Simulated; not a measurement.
# Co2VGa, a composed functional: a self-consistent calculation at fixed positions

Program: an electronic-structure code (development build), plane waves with its own PAW datasets. The cell is strained, with displaced atoms. It was generated, and needn't be a real material.

## Input

Lengths are in Å, energies in eV and positions fractional. Keys for the starting density, mixing and convergence are left out.

```yaml
crystal:
  lattice:
    - [0.103072, 2.916709, 2.852946]
    - [2.985345, 0.086186, 2.869832]
    - [3.097815, 3.046065, -0.026284]
  atoms:
    - { symbol: Co, position: [0.256047, 0.207624, 0.258537] }
    - { symbol: Co, position: [0.781935, 0.746351, 0.725761] }
    - { symbol: V, position: [0.509014, 0.508147, 0.480547] }
    - { symbol: Ga, position: [0.986538, 0.008856, 0.989663] }
kpoints:
  mp_grid: { grid: [3, 3, 3], shift: [0, 0, 0] }
magnetization:
  spin_polarized: false
scf:
  occupations: { method: gaussian, width: 0.0309 }
hamiltonian:
  pseudopotentials: { kind: paw }
  xc: { exchange: pbe, correlation: pbe, exx: { coeff: 0.257 } }
basis:
  ecutwfc: 420
```

## Result

The hybrid ran on the mesh above. Its free energy and density were then corrected to a 6×5×5 mesh, by adding the change that a PBE run showed between the two meshes.

- Free energy: -16942.2793 eV per cell, -4235.5698 eV per atom (its zero depends on the PAW datasets)
- Valence electrons: 60
- k-points at the start of the run: 14
- Spin: not polarised

Electrons near each atom are the smooth valence density's integral over a sphere (radii in Å: Co 1.39, V 1.40, Ga 1.40). The spheres may overlap, only waves up to 11 Å⁻¹ are summed, and the values aren't ionic charges.

| Atom | Electrons |
|---|---|
| Co 1 | 17.01 |
| Co 2 | 16.97 |
| V 3 | 12.27 |
| Ga 4 | 12.40 |

Long-wave Fourier components of the smooth valence density, as the integral over the cell of the density times exp(-iG·r), in electrons:

| h k l | d, Å | Re | Im |
|---|---|---|---|
| 0 0 1 | 3.487 | -2.09 | -0.63 |
| 1 1 1 | 3.445 | -2.07 | 0.59 |
| 0 1 0 | 3.318 | 3.94 | 0.40 |
| 1 0 0 | 3.292 | 2.88 | 1.04 |
| 0 1 1 | 2.984 | -7.50 | -4.24 |
| 1 0 1 | 2.932 | -7.99 | 3.66 |
| 1 1 0 | 2.874 | -7.50 | -1.24 |
| 1 1 2 | 2.172 | 33.7 | 4.53 |
| 1 0 -1 | 2.073 | 32.0 | -4.17 |
| 0 1 -1 | 2.068 | 31.9 | -0.02 |
| 1 2 1 | 2.068 | 31.7 | 4.24 |
| 2 1 1 | 2.038 | 31.7 | 0.14 |
| 1 -1 0 | 2.019 | 31.1 | -4.07 |
| 0 1 2 | 1.831 | 2.94 | -0.12 |

This state isn't known to be the ground state. Spin polarisation was switched off, and a magnetic state may lie much lower.
